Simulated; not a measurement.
# Bi8Rh4, r2SCAN: a self-consistent calculation at fixed positions

Program: an electronic-structure code (development build), plane waves with its own PAW datasets. The cell matches entry 1540264 of the Crystallography Open Database, at 1.029 times its volume per atom.

## Input

Lengths are in Å, energies in eV and positions fractional. Keys for the starting density, mixing and convergence are left out.

```yaml
crystal:
  lattice:
    - [6.98692012, 0.0, 0.0]
    - [0.0, 6.85951259, 0.0]
    - [-3.2706685, 0.0, 6.22046588]
  atoms:
    - { symbol: Bi, position: [0.354, 0.359, 0.168] }
    - { symbol: Bi, position: [0.646, 0.859, 0.332] }
    - { symbol: Bi, position: [0.646, 0.641, 0.832] }
    - { symbol: Bi, position: [0.354, 0.141, 0.668] }
    - { symbol: Bi, position: [0.162, 0.638, 0.368] }
    - { symbol: Bi, position: [0.838, 0.138, 0.132] }
    - { symbol: Bi, position: [0.838, 0.362, 0.632] }
    - { symbol: Bi, position: [0.162, 0.862, 0.868] }
    - { symbol: Rh, position: [0.27, 0.0, 0.28] }
    - { symbol: Rh, position: [0.73, 0.5, 0.22] }
    - { symbol: Rh, position: [0.73, 0.0, 0.72] }
    - { symbol: Rh, position: [0.27, 0.5, 0.78] }
kpoints:
  mp_grid: { grid: [3, 3, 3], shift: [0.5, 0.5, 0.5] }
magnetization:
  spin_polarized: false
scf:
  occupations: { method: fermi_dirac }
  lower_state_search: "off"
hamiltonian:
  pseudopotentials: { kind: paw }
  xc: r2scan
basis:
  ecutwfc: 500
```

## Result

- Free energy: -124952.0809 eV per cell, -10412.6734 eV per atom (its zero depends on the PAW datasets)
- Energy extrapolated to zero smearing: -124952.0387 eV per cell
- Valence electrons: 188
- k-points at the start of the run: 10
- Spin: not polarised

Electrons near each atom are the smooth valence density's integral over a sphere (radii in Å: Bi 1.40, Rh 1.40). The spheres may overlap, only waves up to 11 Å⁻¹ are summed, and the values aren't ionic charges.

| Atom | Electrons |
|---|---|
| Bi 1 | 12.93 |
| Bi 2 | 12.93 |
| Bi 3 | 12.93 |
| Bi 4 | 12.93 |
| Bi 5 | 12.87 |
| Bi 6 | 12.87 |
| Bi 7 | 12.87 |
| Bi 8 | 12.87 |
| Rh 9 | 16.35 |
| Rh 10 | 16.35 |
| Rh 11 | 16.35 |
| Rh 12 | 16.35 |

Long-wave Fourier components of the smooth valence density, as its integral over the cell times exp(-iG·r), in electrons:

| h k l | d, Å | Re | Im |
|---|---|---|---|
| 1 0 0 | 6.184 | -11.7 | 0.00 |
| 0 1 1 | 4.608 | -4.84 | 0.00 |
| 0 1 -1 | 4.608 | -4.84 | 0.00 |
| 1 1 0 | 4.593 | 1.52 | 0.00 |
| 1 -1 0 | 4.593 | -1.52 | 0.00 |
| 1 1 -1 | 4.515 | 36.4 | 0.00 |
| 1 -1 -1 | 4.515 | 36.4 | 0.00 |
| 1 0 -2 | 3.511 | -8.38 | 0.00 |
| 0 2 0 | 3.430 | 34.7 | 0.00 |
| 1 1 1 | 3.204 | -0.46 | 0.00 |
| 1 -1 1 | 3.204 | -0.46 | 0.00 |
| 1 1 -2 | 3.125 | 8.39 | 0.00 |
| 1 -1 -2 | 3.125 | -8.39 | 0.00 |
| 2 1 -1 | 3.111 | -3.11 | 0.00 |

This state isn't known to be the ground state.
